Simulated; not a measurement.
# NdB2Al3, r2SCAN: a self-consistent calculation at fixed positions

Program: an electronic-structure code (development build), plane waves with its own PAW datasets. The cell is a known structure type with other elements put in, at an estimated volume. It was generated, and needn't be a real material.

## Input

Lengths are in Å, energies in eV and positions fractional. Keys for the starting density, mixing and convergence are left out.

```yaml
crystal:
  lattice:
    - [5.612328, 0.0, 0.0]
    - [-2.806164, 4.86042, 0.0]
    - [0.0, 0.0, 3.050398]
  atoms:
    - { symbol: Nd, position: [0.0, 0.0, 0.0] }
    - { symbol: B, position: [0.3333, 0.6667, 0.0] }
    - { symbol: B, position: [0.6666, 0.3333, 0.0] }
    - { symbol: Al, position: [0.5, 0.0, 0.5] }
    - { symbol: Al, position: [0.5, 0.5, 0.5] }
    - { symbol: Al, position: [0.0, 0.5, 0.5] }
kpoints:
  mp_grid: { grid: [4, 4, 6], shift: [0.0, 0.0, 0.0] }
magnetization:
  spin_polarized: false
scf:
  occupations: { method: fermi_dirac }
  lower_state_search: standard
hamiltonian:
  pseudopotentials: { kind: paw }
  xc: r2scan
basis:
  ecutwfc: 500
```

## Result

- Free energy: -9277.0284 eV per cell, -1546.1714 eV per atom (its zero depends on the PAW datasets)
- Energy extrapolated to zero smearing: -9276.8871 eV per cell
- Valence electrons: 29
- k-points at the start of the run: 28
- Spin: not polarised

Electrons near each atom are the smooth valence density's integral over a sphere (radii in Å: Nd 1.40, B 1.15, Al 1.40). The spheres may overlap, only waves up to 11 Å⁻¹ are summed, and the values aren't ionic charges.

| Atom | Electrons |
|---|---|
| Nd 1 | 11.73 |
| B 2 | 2.93 |
| B 3 | 2.93 |
| Al 4 | 2.51 |
| Al 5 | 2.51 |
| Al 6 | 2.51 |

Long-wave Fourier components of the smooth valence density, as its integral over the cell times exp(-iG·r), in electrons:

| h k l | d, Å | Re | Im |
|---|---|---|---|
| 0 1 0 | 4.860 | 6.21 | 0.00 |
| 1 0 0 | 4.860 | 6.21 | 0.00 |
| 1 -1 0 | 4.860 | 6.21 | 0.00 |
| 0 0 1 | 3.050 | 7.96 | 0.00 |
| 1 1 0 | 2.806 | 8.22 | 0.00 |
| 1 -2 0 | 2.806 | 8.22 | 0.00 |
| 2 -1 0 | 2.806 | 8.22 | 0.00 |
| 0 1 1 | 2.584 | 4.31 | 0.00 |
| 0 1 -1 | 2.584 | 4.31 | 0.00 |
| 1 0 1 | 2.584 | 4.31 | 0.00 |
| 1 0 -1 | 2.584 | 4.31 | 0.00 |
| 1 -1 1 | 2.584 | 4.31 | 0.00 |
| 1 -1 -1 | 2.584 | 4.31 | 0.00 |
| 0 2 0 | 2.430 | 4.01 | 0.00 |

This state isn't known to be the ground state.
